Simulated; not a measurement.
# Se4Nb2Na2, PBE: a self-consistent calculation at fixed positions

Program: an electronic-structure code (development build), plane waves with its own PAW datasets. The cell matches entry 1538426 of the Crystallography Open Database, at 0.978 times its volume per atom.

## Input

Lengths are in Å, energies in eV and positions fractional. Keys for the starting density, mixing and convergence are left out.

```yaml
crystal:
  lattice:
    - [1.725193, 2.988117, 0.0]
    - [-1.725193, 2.988117, 0.0]
    - [0.0, 0.0, 15.252767]
  atoms:
    - { symbol: Se, position: [0.3333, 0.3334, 0.141] }
    - { symbol: Se, position: [0.6666, 0.6667, 0.641] }
    - { symbol: Se, position: [0.3333, 0.3334, 0.359] }
    - { symbol: Se, position: [0.6667, 0.6667, 0.859] }
    - { symbol: Nb, position: [0.0, 0.0, 0.25] }
    - { symbol: Nb, position: [0.0, 0.0, 0.75] }
    - { symbol: Na, position: [0.0, 0.0, 0.0] }
    - { symbol: Na, position: [0.0, 0.0, 0.5] }
kpoints:
  mp_grid: { grid: [6, 6, 2], shift: [0.0, 0.0, 0.0] }
magnetization:
  spin_polarized: false
scf:
  occupations: { method: fermi_dirac }
  lower_state_search: "off"
hamiltonian:
  pseudopotentials: { kind: paw }
  xc: pbe
basis:
  ecutwfc: 420
```

## Result

- Free energy: -33961.6859 eV per cell, -4245.2107 eV per atom (its zero depends on the PAW datasets)
- Energy extrapolated to zero smearing: -33961.6798 eV per cell
- Valence electrons: 108
- k-points at the start of the run: 26
- Spin: not polarised

Electrons near each atom are the smooth valence density's integral over a sphere (radii in Å: Se 1.40, Nb 1.40, Na 1.40). The spheres may overlap, only waves up to 11 Å⁻¹ are summed, and the values aren't ionic charges.

| Atom | Electrons |
|---|---|
| Se 1 | 15.25 |
| Se 2 | 15.25 |
| Se 3 | 15.25 |
| Se 4 | 15.25 |
| Nb 5 | 11.50 |
| Nb 6 | 11.50 |
| Na 7 | 8.30 |
| Na 8 | 8.30 |

Long-wave Fourier components of the smooth valence density, as its integral over the cell times exp(-iG·r), in electrons:

| h k l | d, Å | Re | Im |
|---|---|---|---|
| 0 0 2 | 7.626 | -18.4 | 0.00 |
| 0 0 4 | 3.813 | -14.6 | 0.00 |
| 0 1 0 | 2.988 | 5.01 | 0.01 |
| 1 1 0 | 2.988 | 5.02 | 0.00 |
| 1 0 0 | 2.988 | 5.02 | 0.00 |
| 0 1 1 | 2.932 | -28.8 | 0.01 |
| 0 1 -1 | 2.932 | 28.8 | -0.01 |
| 1 1 1 | 2.932 | 28.8 | 0.00 |
| 1 1 -1 | 2.932 | -28.8 | 0.01 |
| 1 0 1 | 2.932 | -28.8 | 0.00 |
| 1 0 -1 | 2.932 | 28.8 | 0.01 |
| 0 1 2 | 2.782 | 4.65 | 0.00 |
| 0 1 -2 | 2.782 | 4.65 | 0.00 |
| 1 1 2 | 2.782 | 4.65 | -0.01 |

This state isn't known to be the ground state.
